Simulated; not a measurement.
# CW, revPBE0: a self-consistent calculation at fixed positions

Program: an electronic-structure code (development build), plane waves with its own PAW datasets. The cell is a known structure type with other elements put in, at an estimated volume. It was generated, and needn't be a real material.

## Input

Lengths are in Å, energies in eV and positions fractional. Keys for the starting density, mixing and convergence are left out.

```yaml
crystal:
  lattice:
    - [2.91369494, 0.0, 0.0]
    - [-1.45684747, 2.52333794, 0.0]
    - [0.0, 0.0, 2.84571508]
  atoms:
    - { symbol: C, position: [0.0, 0.0, 0.0] }
    - { symbol: W, position: [0.6667, 0.3333, 0.5], spin: 1.0 }
kpoints:
  mp_grid: { grid: [4, 4, 4], shift: [0, 0, 0] }
magnetization:
  spin_polarized: true
scf:
  occupations: { method: cold, width: 0.012 }
hamiltonian:
  pseudopotentials: { kind: paw }
  xc: revpbe0
basis:
  ecutwfc: 420
```

## Result

The hybrid ran on the mesh above. Its free energy and density were then corrected to a 7×7×6 mesh, by adding the change that a revPBE run showed between the two meshes.

- Free energy: -10642.1063 eV per cell, -5321.0532 eV per atom (its zero depends on the PAW datasets)
- Valence electrons: 18
- k-points at the start of the run: 21
- Spin: collinear
- Total spin moment of the cell: about 0.0 μB

Electrons near each atom are the smooth valence density's integral over a sphere (radii in Å: C 1.06, W 1.40). The spheres may overlap, only waves up to 11 Å⁻¹ are summed, and the values aren't ionic charges. The spin moments are the program's own, from other spheres that don't overlap.

| Atom | Electrons | Spin moment, μB |
|---|---|---|
| C 1 | 4.09 | 0.00 |
| W 2 | 12.92 | 0.02 |

Long-wave Fourier components of the smooth valence density, as its integral over the cell times exp(-iG·r), in electrons:

| h k l | d, Å | Re | Im |
|---|---|---|---|
| 0 0 1 | 2.846 | -4.59 | 0.00 |
| 0 1 0 | 2.523 | -1.02 | -4.99 |
| 1 0 0 | 2.523 | -1.02 | 4.99 |
| 1 -1 0 | 2.523 | -1.02 | -4.98 |
| 0 1 1 | 1.888 | 2.74 | 2.92 |
| 0 1 -1 | 1.888 | 2.74 | 2.92 |
| 1 0 1 | 1.888 | 2.74 | -2.92 |
| 1 0 -1 | 1.888 | 2.74 | -2.92 |
| 1 -1 1 | 1.888 | 2.75 | 2.92 |
| 1 -1 -1 | 1.888 | 2.75 | 2.92 |
| 1 1 0 | 1.457 | 2.06 | 0.00 |
| 1 -2 0 | 1.457 | 2.05 | 0.00 |
| 2 -1 0 | 1.457 | 2.05 | 0.00 |
| 0 0 2 | 1.423 | 1.85 | 0.00 |

This state isn't known to be the ground state.
